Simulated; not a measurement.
# Ag3Bi3Se4, PBE: a self-consistent calculation at fixed positions

Program: an electronic-structure code (development build), plane waves with its own PAW datasets. The system is an isolated atom, molecule or cluster in a periodic box.

## Input

Lengths are in Å, energies in eV and positions fractional. Keys for the starting density, mixing and convergence are left out.

```yaml
crystal:
  lattice:
    - [14.506045, 0.0, 0.0]
    - [0.0, 14.506045, 0.0]
    - [0.0, 0.0, 14.506045]
  atoms:
    - { symbol: Ag, position: [0.363799591, 0.421361429, 0.400013866] }
    - { symbol: Bi, position: [0.500001362, 0.342725216, 0.62049611] }
    - { symbol: Ag, position: [0.636205858, 0.421361429, 0.400013866] }
    - { symbol: Se, position: [0.500001362, 0.342725216, 0.303873353] }
    - { symbol: Se, position: [0.5, 0.5, 0.5] }
    - { symbol: Bi, position: [0.363798229, 0.578636212, 0.62049611] }
    - { symbol: Ag, position: [0.500002724, 0.657272424, 0.400013866] }
    - { symbol: Se, position: [0.363798229, 0.578636212, 0.303873353] }
    - { symbol: Bi, position: [0.636204495, 0.578636212, 0.62049611] }
    - { symbol: Se, position: [0.636204495, 0.578636212, 0.303873353] }
kpoints:
  mp_grid: { grid: [1, 1, 1], shift: [0.0, 0.0, 0.0] }
magnetization:
  spin_polarized: false
scf:
  occupations: { method: fermi_dirac }
  lower_state_search: "off"
hamiltonian:
  pseudopotentials: { kind: paw }
  xc: pbe
basis:
  ecutwfc: 420
```

## Result

- Free energy: -81828.3483 eV per cell, -8182.8348 eV per atom (its zero depends on the PAW datasets)
- Energy extrapolated to zero smearing: -81828.1406 eV per cell
- Valence electrons: 166
- k-points at the start of the run: 1
- Spin: not polarised

Electrons near each atom are the smooth valence density's integral over a sphere (radii in Å: Ag 1.40, Bi 1.40, Se 1.40). The spheres may overlap, only waves up to 11 Å⁻¹ are summed, and the values aren't ionic charges.

| Atom | Electrons |
|---|---|
| Ag 1 | 17.91 |
| Bi 2 | 12.62 |
| Ag 3 | 17.91 |
| Se 4 | 14.71 |
| Se 5 | 14.91 |
| Bi 6 | 12.62 |
| Ag 7 | 17.91 |
| Se 8 | 14.72 |
| Bi 9 | 12.62 |
| Se 10 | 14.72 |

Long-wave Fourier components of the smooth valence density, as its integral over the cell times exp(-iG·r), in electrons:

| h k l | d, Å | Re | Im |
|---|---|---|---|
| 0 0 1 | 14.506 | -108 | -47.8 |
| 0 1 0 | 14.506 | -129 | 1.32 |
| 1 0 0 | 14.506 | -129 | 0.00 |
| 0 1 1 | 10.257 | 84.1 | 36.2 |
| 0 1 -1 | 10.257 | 85.3 | -36.4 |
| 1 0 1 | 10.257 | 84.7 | 36.3 |
| 1 0 -1 | 10.257 | 84.7 | -36.3 |
| 1 1 0 | 10.257 | 96.8 | 2.40 |
| 1 -1 0 | 10.257 | 96.8 | -2.40 |
| 1 1 1 | 8.375 | -66.1 | -26.5 |
| 1 1 -1 | 8.375 | -64.0 | 26.3 |
| 1 -1 1 | 8.375 | -64.0 | -26.3 |
| 1 -1 -1 | 8.375 | -66.1 | 26.5 |
| 0 0 2 | 7.253 | -1.59 | 38.7 |

This state isn't known to be the ground state.
